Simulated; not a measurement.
# Re2Be2Si2, RPBE: a self-consistent calculation at fixed positions

Program: an electronic-structure code (development build), plane waves with its own PAW datasets. The cell is a known structure type with other elements put in, at an estimated volume. It was generated, and needn't be a real material.

## Input

Lengths are in Å, energies in eV and positions fractional. Keys for the starting density, mixing and convergence are left out.

```yaml
crystal:
  lattice:
    - [2.966413, 0.0, 0.0]
    - [0.0, 2.966413, 0.0]
    - [0.0, 0.0, 7.479648]
  atoms:
    - { symbol: Re, position: [0.75, 0.75, 0.73063] }
    - { symbol: Re, position: [0.25, 0.25, 0.26937] }
    - { symbol: Be, position: [0.25, 0.25, 0.9146] }
    - { symbol: Be, position: [0.75, 0.75, 0.0854] }
    - { symbol: Si, position: [0.75, 0.75, 0.4152] }
    - { symbol: Si, position: [0.25, 0.25, 0.5848] }
kpoints:
  mp_grid: { grid: [6, 6, 3], shift: [0.5, 0.5, 0.0] }
magnetization:
  spin_polarized: false
scf:
  occupations: { method: fermi_dirac, width: 0.07 }
  lower_state_search: "off"
hamiltonian:
  pseudopotentials: { kind: paw }
  xc: rpbe
basis:
  ecutwfc: 420
```

## Result

- Free energy: -23226.5274 eV per cell, -3871.0879 eV per atom (its zero depends on the PAW datasets)
- Energy extrapolated to zero smearing: -23226.4966 eV per cell
- Valence electrons: 42
- k-points at the start of the run: 12
- Spin: not polarised

Electrons near each atom are the smooth valence density's integral over a sphere (radii in Å: Re 1.40, Be 1.31, Si 1.40). The spheres may overlap, only waves up to 11 Å⁻¹ are summed, and the values aren't ionic charges.

| Atom | Electrons |
|---|---|
| Re 1 | 14.40 |
| Re 2 | 14.40 |
| Be 3 | 2.16 |
| Be 4 | 2.16 |
| Si 5 | 4.94 |
| Si 6 | 4.94 |

Long-wave Fourier components of the smooth valence density, as its integral over the cell times exp(-iG·r), in electrons:

| h k l | d, Å | Re | Im |
|---|---|---|---|
| 0 0 1 | 7.480 | -6.13 | 0.00 |
| 0 0 2 | 3.740 | -17.0 | 0.00 |
| 0 1 1 | 2.757 | -13.6 | 0.00 |
| 0 1 -1 | 2.757 | 13.6 | 0.00 |
| 1 0 1 | 2.757 | -13.6 | 0.00 |
| 1 0 -1 | 2.757 | 13.6 | 0.00 |
| 0 0 3 | 2.493 | 4.80 | 0.00 |
| 0 1 2 | 2.324 | 2.74 | 0.00 |
| 0 1 -2 | 2.324 | -2.74 | 0.00 |
| 1 0 2 | 2.324 | 2.74 | 0.00 |
| 1 0 -2 | 2.324 | -2.74 | 0.00 |
| 1 1 0 | 2.098 | -10.3 | 0.00 |
| 1 -1 0 | 2.098 | 10.3 | 0.00 |
| 1 1 1 | 2.020 | 1.30 | 0.00 |

This state isn't known to be the ground state.
